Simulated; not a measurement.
# Sr2Cu6P5Hg, r2SCAN: a self-consistent calculation at fixed positions

Program: an electronic-structure code (development build), plane waves with its own PAW datasets. The cell is a crystal's, with a point defect. It was generated, and needn't be a real material.

## Input

Lengths are in Å, energies in eV and positions fractional. Keys for the starting density, mixing and convergence are left out.

```yaml
crystal:
  lattice:
    - [0.028389, 4.394842, -0.041443]
    - [4.22053, 0.028389, 0.023756]
    - [2.05333, 2.335707, -12.949506]
  atoms:
    - { symbol: Sr, position: [0.404118, 0.339044, 0.282221] }
    - { symbol: Sr, position: [0.639472, 0.630812, 0.696918] }
    - { symbol: Cu, position: [0.030509, 0.509031, 0.887751] }
    - { symbol: Cu, position: [0.577149, 0.971485, 0.909095] }
    - { symbol: Cu, position: [0.939034, 0.447211, 0.113409] }
    - { symbol: Cu, position: [0.414968, 0.961367, 0.124237] }
    - { symbol: Cu, position: [0.759382, 0.205591, 0.51017] }
    - { symbol: Cu, position: [0.231484, 0.759623, 0.522795] }
    - { symbol: P, position: [0.473963, 0.538151, 0.993758] }
    - { symbol: P, position: [0.152167, 0.129994, 0.788192] }
    - { symbol: P, position: [0.899039, 0.90157, 0.221887] }
    - { symbol: P, position: [0.239283, 0.167311, 0.596337] }
    - { symbol: P, position: [0.831065, 0.791499, 0.398304] }
    - { symbol: Hg, position: [0.073976, 0.952733, 0.985063] }
kpoints:
  mp_grid: { grid: [4, 4, 2], shift: [0.0, 0.5, 0.0] }
magnetization:
  spin_polarized: false
scf:
  occupations: { method: fermi_dirac, width: 0.0359 }
  lower_state_search: "off"
hamiltonian:
  pseudopotentials: { kind: paw }
  xc: r2scan
basis:
  ecutwfc: 500
```

## Result

- Free energy: -64522.5666 eV per cell, -4608.7548 eV per atom (its zero depends on the PAW datasets)
- Energy extrapolated to zero smearing: -64522.5588 eV per cell
- Valence electrons: 179
- k-points at the start of the run: 16
- Spin: not polarised

Electrons near each atom are the smooth valence density's integral over a sphere (radii in Å: Sr 1.40, Cu 1.40, P 1.39, Hg 1.40). The spheres may overlap, only waves up to 11 Å⁻¹ are summed, and the values aren't ionic charges.

| Atom | Electrons |
|---|---|
| Sr 1 | 8.08 |
| Sr 2 | 8.08 |
| Cu 3 | 18.86 |
| Cu 4 | 19.17 |
| Cu 5 | 18.60 |
| Cu 6 | 18.57 |
| Cu 7 | 18.54 |
| Cu 8 | 18.67 |
| P 9 | 4.98 |
| P 10 | 4.67 |
| P 11 | 4.70 |
| P 12 | 4.80 |
| P 13 | 4.52 |
| Hg 14 | 19.19 |

Long-wave Fourier components of the smooth valence density, as its integral over the cell times exp(-iG·r), in electrons:

| h k l | d, Å | Re | Im |
|---|---|---|---|
| 0 0 1 | 12.938 | 33.5 | 2.19 |
| 0 0 2 | 6.469 | 50.7 | -6.57 |
| 1 0 1 | 4.346 | 8.86 | -1.80 |
| 1 0 0 | 4.318 | 13.0 | -4.90 |
| 0 0 3 | 4.313 | -37.2 | 21.7 |
| 0 1 0 | 4.173 | 16.6 | 7.37 |
| 0 1 1 | 4.158 | 0.76 | 3.75 |
| 1 0 2 | 3.946 | 9.97 | 1.65 |
| 1 0 -1 | 3.885 | 13.8 | -9.23 |
| 0 1 -1 | 3.808 | 15.0 | 7.56 |
| 0 1 2 | 3.774 | 19.7 | 7.21 |
| 1 0 3 | 3.382 | 2.01 | -3.27 |
| 1 0 -2 | 3.318 | 21.0 | -7.05 |
| 0 1 -2 | 3.289 | 21.7 | 6.02 |

This state isn't known to be the ground state.
